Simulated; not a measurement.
# P3SnNb4Zr4, a composed functional: a self-consistent calculation at fixed positions

Program: an electronic-structure code (development build), plane waves with its own PAW datasets. The cell is a crystal's, with a point defect. It was generated, and needn't be a real material.

## Input

Lengths are in Å, energies in eV and positions fractional. Keys for the starting density, mixing and convergence are left out.

```yaml
crystal:
  lattice:
    - [7.220492, -0.148239, 0.001382]
    - [-0.076865, 3.73702, -0.0119]
    - [0.001673, -0.027784, 8.659194]
  atoms:
    - { symbol: P, position: [0.259077, 0.207589, 0.664009] }
    - { symbol: Sn, position: [0.249117, 0.764972, 0.169564] }
    - { symbol: P, position: [0.755367, 0.276001, 0.845305] }
    - { symbol: P, position: [0.777374, 0.751691, 0.350832] }
    - { symbol: Nb, position: [0.143805, 0.189263, 0.923365] }
    - { symbol: Nb, position: [0.38144, 0.747803, 0.466409] }
    - { symbol: Nb, position: [0.644278, 0.175291, 0.536658] }
    - { symbol: Nb, position: [0.854812, 0.716658, 0.029229] }
    - { symbol: Zr, position: [0.012628, 0.23196, 0.322392] }
    - { symbol: Zr, position: [0.474218, 0.74222, 0.831154] }
    - { symbol: Zr, position: [0.542972, 0.211488, 0.153299] }
    - { symbol: Zr, position: [0.964282, 0.704755, 0.645849] }
kpoints:
  mp_grid: { grid: [3, 5, 2], shift: [0.5, 0.5, 0.5] }
magnetization:
  spin_polarized: false
scf:
  occupations: { method: fermi_dirac }
  lower_state_search: "off"
hamiltonian:
  pseudopotentials: { kind: paw }
  xc: { exchange: r2scan, correlation: pbesol }
basis:
  ecutwfc: 500
```

## Result

- Free energy: -43431.8335 eV per cell, -3619.3195 eV per atom (its zero depends on the PAW datasets)
- Energy extrapolated to zero smearing: -43431.7456 eV per cell
- Valence electrons: 129
- k-points at the start of the run: 15
- Spin: not polarised

Electrons near each atom are the smooth valence density's integral over a sphere (radii in Å: P 1.39, Sn 1.40, Nb 1.40, Zr 1.40). The spheres may overlap, only waves up to 11 Å⁻¹ are summed, and the values aren't ionic charges.

| Atom | Electrons |
|---|---|
| P 1 | 4.89 |
| Sn 2 | 12.70 |
| P 3 | 4.88 |
| P 4 | 4.93 |
| Nb 5 | 11.35 |
| Nb 6 | 11.40 |
| Nb 7 | 11.47 |
| Nb 8 | 11.36 |
| Zr 9 | 10.10 |
| Zr 10 | 9.95 |
| Zr 11 | 9.96 |
| Zr 12 | 9.90 |

Long-wave Fourier components of the smooth valence density, as its integral over the cell times exp(-iG·r), in electrons:

| h k l | d, Å | Re | Im |
|---|---|---|---|
| 0 0 1 | 8.659 | 3.04 | -4.49 |
| 1 0 0 | 7.216 | -0.48 | -4.53 |
| 1 0 1 | 5.544 | 2.22 | -4.84 |
| 1 0 -1 | 5.543 | 10.4 | -3.84 |
| 0 0 2 | 4.330 | 7.47 | -3.95 |
| 0 1 0 | 3.735 | 6.56 | 8.45 |
| 1 0 2 | 3.713 | -0.19 | 9.88 |
| 1 0 -2 | 3.712 | -5.36 | 5.54 |
| 2 0 0 | 3.608 | 4.37 | 1.99 |
| 0 1 -1 | 3.437 | 0.14 | 3.66 |
| 0 1 1 | 3.421 | -2.02 | -0.28 |
| 1 -1 0 | 3.374 | -10.4 | -1.05 |
| 2 0 1 | 3.331 | -5.28 | 2.06 |
| 2 0 -1 | 3.330 | -6.09 | -6.68 |

This state isn't known to be the ground state.
